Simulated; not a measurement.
# Ru3Fe2Cl2O5, PBE +U: a self-consistent calculation at fixed positions

Program: an electronic-structure code (development build), plane waves with its own PAW datasets. The cell is a known structure type with other elements put in, then strained and with its atoms displaced. It was generated, and needn't be a real material.

## Input

Lengths are in Å, energies in eV and positions fractional. Keys for the starting density, mixing and convergence are left out.

```yaml
crystal:
  lattice:
    - [-0.008366, 3.570352, 0.004563]
    - [3.5843, -0.008366, 0.009201]
    - [1.760207, 1.767228, -10.81626]
  atoms:
    - { symbol: Ru, position: [0.492262, 0.512102, 0.991565] }
    - { symbol: Ru, position: [0.318181, 0.346451, 0.309655] }
    - { symbol: Ru, position: [0.596529, 0.608524, 0.676954] }
    - { symbol: Fe, position: [0.098594, 0.080777, 0.840624] }
    - { symbol: Fe, position: [0.945446, 0.873684, 0.163242] }
    - { symbol: Cl, position: [0.209964, 0.253625, 0.594033] }
    - { symbol: Cl, position: [0.7923, 0.782795, 0.406207] }
    - { symbol: O, position: [0.987486, 0.015647, 0.996899] }
    - { symbol: O, position: [0.630145, 0.095604, 0.810904] }
    - { symbol: O, position: [0.102191, 0.556147, 0.81192] }
    - { symbol: O, position: [0.451673, 0.879445, 0.186189] }
    - { symbol: O, position: [0.942228, 0.410385, 0.189697] }
kpoints:
  mp_grid: { grid: [5, 5, 2], shift: [0.5, 0.5, 0.5] }
magnetization:
  spin_polarized: true
scf:
  occupations: { method: gaussian, width: 0.0145 }
hamiltonian:
  pseudopotentials: { kind: paw }
  xc: pbe
  hubbard:
    projectors: all-electron-ortho-atomic
    sites: [{ species: Fe, l: d, u_eff: 6.43 }]
basis:
  ecutwfc: 420
```

## Result

- Free energy: -31571.1930 eV per cell, -2630.9328 eV per atom (its zero depends on the PAW datasets)
- Energy extrapolated to zero smearing: -31571.1925 eV per cell
- Valence electrons: 124
- k-points at the start of the run: 25
- Spin: collinear
- Total spin moment of the cell: about 2.1 μB

Electrons near each atom are the smooth valence density's integral over a sphere (radii in Å: Ru 1.40, Fe 1.40, Cl 1.28, O 0.95). The spheres may overlap, only waves up to 11 Å⁻¹ are summed, and the values aren't ionic charges. The spin moments are the program's own, from other spheres that don't overlap.

| Atom | Electrons | Spin moment, μB |
|---|---|---|
| Ru 1 | 14.53 | 2.61 |
| Ru 2 | 14.94 | -1.05 |
| Ru 3 | 15.00 | 0.21 |
| Fe 4 | 18.15 | -2.43 |
| Fe 5 | 17.96 | 2.44 |
| Cl 6 | 6.34 | 0.01 |
| Cl 7 | 6.26 | -0.04 |
| O 8 | 5.85 | 0.12 |
| O 9 | 5.77 | 0.10 |
| O 10 | 5.81 | 0.13 |
| O 11 | 5.79 | -0.04 |
| O 12 | 5.86 | -0.05 |

Long-wave Fourier components of the smooth valence density, as its integral over the cell times exp(-iG·r), in electrons:

| h k l | d, Å | Re | Im |
|---|---|---|---|
| 0 0 1 | 10.823 | 23.0 | 0.24 |
| 0 0 2 | 5.412 | -22.9 | 0.35 |
| 0 0 3 | 3.608 | -4.21 | 5.44 |
| 0 1 0 | 3.539 | -1.84 | 0.64 |
| 0 1 1 | 3.533 | 13.5 | 0.80 |
| 1 0 0 | 3.524 | 4.55 | -5.97 |
| 1 0 1 | 3.521 | 8.18 | -5.91 |
| 0 1 -1 | 3.217 | 4.84 | 2.84 |
| 0 1 2 | 3.203 | 14.2 | 5.53 |
| 1 0 -1 | 3.203 | 9.99 | 4.29 |
| 1 0 2 | 3.197 | 7.50 | 5.91 |
| 0 1 -2 | 2.768 | -19.6 | -2.53 |
| 1 0 -2 | 2.758 | -18.3 | 0.92 |
| 0 1 3 | 2.754 | -20.9 | -5.33 |

This state isn't known to be the ground state.
